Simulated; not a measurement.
# FCd2, a composed functional: a self-consistent calculation at fixed positions

Program: an electronic-structure code (development build), plane waves with its own PAW datasets. The cell is a crystal's, with a point defect. It was generated, and needn't be a real material.

## Input

Lengths are in Å, energies in eV and positions fractional. Keys for the starting density, mixing and convergence are left out.

```yaml
crystal:
  lattice:
    - [3.549076, -0.048926, 0.086588]
    - [-0.048926, 3.575566, 0.009711]
    - [0.140157, 0.015719, 5.686832]
  atoms:
    - { symbol: F, position: [0.733236, 0.760914, 0.15868] }
    - { symbol: Cd, position: [0.282052, 0.285095, 0.226882] }
    - { symbol: Cd, position: [0.762177, 0.743289, 0.772623] }
kpoints:
  mp_grid: { grid: [5, 5, 3], shift: [0.0, 0.0, 0.5] }
magnetization:
  spin_polarized: false
scf:
  occupations: { method: fermi_dirac }
  lower_state_search: "off"
hamiltonian:
  pseudopotentials: { kind: paw }
  xc:
    exchange: { pbe: { weight: 1.0, kappa: 0.655, mu: 0.2288 } }
    correlation: pbe
basis:
  ecutwfc: 420
```

## Result

- Free energy: -17323.3289 eV per cell, -5774.4430 eV per atom (its zero depends on the PAW datasets)
- Energy extrapolated to zero smearing: -17323.2996 eV per cell
- Valence electrons: 47
- k-points at the start of the run: 38
- Spin: not polarised

Electrons near each atom are the smooth valence density's integral over a sphere (radii in Å: F 0.96, Cd 1.40). The spheres may overlap, only waves up to 11 Å⁻¹ are summed, and the values aren't ionic charges.

| Atom | Electrons |
|---|---|
| F 1 | 6.66 |
| Cd 2 | 18.51 |
| Cd 3 | 18.58 |

Long-wave Fourier components of the smooth valence density, as its integral over the cell times exp(-iG·r), in electrons:

| h k l | d, Å | Re | Im |
|---|---|---|---|
| 0 0 1 | 5.682 | 8.53 | -5.47 |
| 0 1 0 | 3.575 | -3.48 | 6.25 |
| 1 0 0 | 3.545 | -2.42 | 6.12 |
| 1 0 1 | 3.076 | -22.7 | 7.17 |
| 0 1 1 | 3.034 | -22.2 | 4.99 |
| 0 1 -1 | 3.017 | 21.5 | 0.93 |
| 1 0 -1 | 2.943 | 20.9 | -1.20 |
| 0 0 2 | 2.841 | -27.0 | -4.97 |
| 1 -1 0 | 2.553 | 28.6 | -0.32 |
| 1 1 0 | 2.483 | -27.1 | 4.99 |
| 1 -1 1 | 2.356 | 7.84 | -3.65 |
| 1 1 1 | 2.308 | -1.55 | 3.52 |
| 1 -1 -1 | 2.302 | 3.39 | 4.13 |
| 1 0 2 | 2.272 | -0.46 | -0.73 |

This state isn't known to be the ground state.
